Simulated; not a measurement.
# Bi4S4Br4, a composed functional: a self-consistent calculation at fixed positions

Program: an electronic-structure code (development build), plane waves with its own PAW datasets. The cell is a slab in vacuum. It was generated, and needn't be a real material.

## Input

Lengths are in Å, energies in eV and positions fractional. Keys for the starting density, mixing and convergence are left out.

```yaml
crystal:
  lattice:
    - [7.811045, 0.0, 0.0]
    - [0.187018, -9.581958, 0.0]
    - [0.0, 0.0, 13.230938]
  atoms:
    - { symbol: Bi, position: [0.889175, 0.133901, 0.222527] }
    - { symbol: Bi, position: [0.138709, 0.869681, 0.073918] }
    - { symbol: Bi, position: [0.389245, 0.365316, 0.224798] }
    - { symbol: Bi, position: [0.629602, 0.635238, 0.078547] }
    - { symbol: S, position: [0.218375, 0.025586, 0.225508] }
    - { symbol: S, position: [0.805922, 0.952623, 0.07449] }
    - { symbol: S, position: [0.738595, 0.452721, 0.220685] }
    - { symbol: S, position: [0.325885, 0.538965, 0.064097] }
    - { symbol: Br, position: [0.541764, 0.808248, 0.223106] }
    - { symbol: Br, position: [0.491679, 0.181378, 0.076103] }
    - { symbol: Br, position: [0.05085, 0.668438, 0.225441] }
    - { symbol: Br, position: [0.995412, 0.315179, 0.074606] }
kpoints:
  mp_grid: { grid: [3, 2, 1], shift: [0.0, 0.0, 0.0] }
magnetization:
  spin_polarized: false
scf:
  occupations: { method: gaussian, width: 0.0217 }
  lower_state_search: "off"
hamiltonian:
  pseudopotentials: { kind: paw }
  xc: { exchange: { b88: 0.13, slater: 0.87 }, correlation: lda }
basis:
  ecutwfc: 420
```

## Result

- Free energy: -62933.8330 eV per cell, -5244.4861 eV per atom (its zero depends on the PAW datasets)
- Energy extrapolated to zero smearing: -62933.8330 eV per cell
- Valence electrons: 112
- k-points at the start of the run: 4
- Spin: not polarised

Electrons near each atom are the smooth valence density's integral over a sphere (radii in Å: Bi 1.40, S 1.32, Br 1.40). The spheres may overlap, only waves up to 11 Å⁻¹ are summed, and the values aren't ionic charges.

| Atom | Electrons |
|---|---|
| Bi 1 | 12.62 |
| Bi 2 | 12.65 |
| Bi 3 | 12.59 |
| Bi 4 | 12.72 |
| S 5 | 5.14 |
| S 6 | 5.11 |
| S 7 | 5.08 |
| S 8 | 5.15 |
| Br 9 | 6.04 |
| Br 10 | 5.99 |
| Br 11 | 5.97 |
| Br 12 | 5.99 |

Long-wave Fourier components of the smooth valence density, as its integral over the cell times exp(-iG·r), in electrons:

| h k l | d, Å | Re | Im |
|---|---|---|---|
| 0 0 1 | 13.231 | 56.7 | -77.2 |
| 0 1 0 | 9.582 | -0.32 | 0.20 |
| 1 0 0 | 7.810 | -0.56 | -0.59 |
| 0 1 1 | 7.761 | -5.28 | 8.06 |
| 0 1 -1 | 7.761 | 5.65 | 7.33 |
| 1 0 1 | 6.725 | -0.75 | -0.24 |
| 1 0 -1 | 6.725 | -0.88 | -0.37 |
| 0 0 2 | 6.615 | -16.8 | -53.7 |
| 1 1 0 | 6.112 | 20.2 | -2.55 |
| 1 -1 0 | 5.997 | 18.9 | -0.43 |
| 1 1 1 | 5.549 | 9.89 | -17.1 |
| 1 1 -1 | 5.549 | 11.1 | 10.4 |
| 1 -1 1 | 5.462 | 11.1 | -14.7 |
| 1 -1 -1 | 5.462 | 9.42 | 10.9 |

This state isn't known to be the ground state.
